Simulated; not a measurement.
# O8W2KLi2, PBEsol: a self-consistent calculation at fixed positions

Program: an electronic-structure code (development build), plane waves with its own PAW datasets. The cell is a known structure type with other elements put in, at an estimated volume. It was generated, and needn't be a real material.

## Input

Lengths are in Å, energies in eV and positions fractional. Keys for the starting density, mixing and convergence are left out.

```yaml
crystal:
  lattice:
    - [5.31440437, 0.0, 0.0]
    - [2.3884594, 5.37467582, 0.0]
    - [0.44057938, 2.08062034, 5.93045754]
  atoms:
    - { symbol: O, position: [0.2779, 0.2686, 0.089], spin: 0.0 }
    - { symbol: O, position: [0.7221, 0.7314, 0.911], spin: 0.0 }
    - { symbol: W, position: [0.2732, 0.9619, 0.3385], spin: 1.0 }
    - { symbol: W, position: [0.7268, 0.0381, 0.6615], spin: -1.0 }
    - { symbol: K, position: [0.5, 0.5, 0.0], spin: 0.0 }
    - { symbol: O, position: [0.8479, 0.2218, 0.3494], spin: 0.0 }
    - { symbol: O, position: [0.1521, 0.7782, 0.6506], spin: 0.0 }
    - { symbol: Li, position: [0.943, 0.573, 0.236], spin: 0.0 }
    - { symbol: Li, position: [0.057, 0.427, 0.764], spin: 0.0 }
    - { symbol: O, position: [0.2377, 0.7505, 0.181], spin: 0.0 }
    - { symbol: O, position: [0.7623, 0.2495, 0.819], spin: 0.0 }
    - { symbol: O, position: [0.664, 0.7878, 0.4381], spin: 0.0 }
    - { symbol: O, position: [0.336, 0.2122, 0.5619], spin: 0.0 }
kpoints:
  mp_grid: { grid: [4, 4, 3], shift: [0.0, 0.0, 0.0] }
magnetization:
  spin_polarized: true
scf:
  occupations: { method: fermi_dirac, width: 0.0171 }
hamiltonian:
  pseudopotentials: { kind: paw }
  xc: pbesol
basis:
  ecutwfc: 420
```

## Result

- Free energy: -26923.0740 eV per cell, -2071.0057 eV per atom (its zero depends on the PAW datasets)
- Energy extrapolated to zero smearing: -26923.0728 eV per cell
- Valence electrons: 91
- k-points at the start of the run: 26
- Spin: collinear
- Total spin moment of the cell: about -1.0 μB

Electrons near each atom are the smooth valence density's integral over a sphere (radii in Å: O 0.95, W 1.40, K 1.40, Li 1.40). The spheres may overlap, only waves up to 11 Å⁻¹ are summed, and the values aren't ionic charges. The spin moments are the program's own, from other spheres that don't overlap.

| Atom | Electrons | Spin moment, μB |
|---|---|---|
| O 1 | 5.59 | -0.26 |
| O 2 | 5.59 | -0.26 |
| W 3 | 12.64 | 0.02 |
| W 4 | 12.64 | 0.02 |
| K 5 | 8.49 | -0.06 |
| O 6 | 5.59 | -0.06 |
| O 7 | 5.59 | -0.06 |
| Li 8 | 2.82 | 0.00 |
| Li 9 | 2.82 | 0.00 |
| O 10 | 5.61 | -0.04 |
| O 11 | 5.61 | -0.04 |
| O 12 | 5.58 | -0.10 |
| O 13 | 5.58 | -0.10 |

Long-wave Fourier components of the smooth valence density, as its integral over the cell times exp(-iG·r), in electrons:

| h k l | d, Å | Re | Im |
|---|---|---|---|
| 0 0 1 | 5.931 | -6.65 | 0.00 |
| 0 1 0 | 5.072 | 12.4 | 0.00 |
| 1 0 0 | 4.843 | -6.04 | 0.00 |
| 0 1 1 | 4.699 | -16.5 | 0.00 |
| 1 1 0 | 4.546 | 4.19 | 0.00 |
| 1 1 1 | 4.083 | -13.0 | 0.00 |
| 1 0 -1 | 3.896 | 13.8 | 0.00 |
| 1 0 1 | 3.622 | -21.2 | 0.00 |
| 0 1 -1 | 3.346 | -22.3 | 0.00 |
| 1 1 -1 | 3.268 | 18.8 | 0.00 |
| 0 1 2 | 3.035 | -9.23 | 0.00 |
| 0 0 2 | 2.965 | -3.21 | 0.00 |
| 1 -1 0 | 2.954 | -2.70 | 0.00 |
| 1 -1 -1 | 2.938 | 16.1 | 0.00 |

This state isn't known to be the ground state.
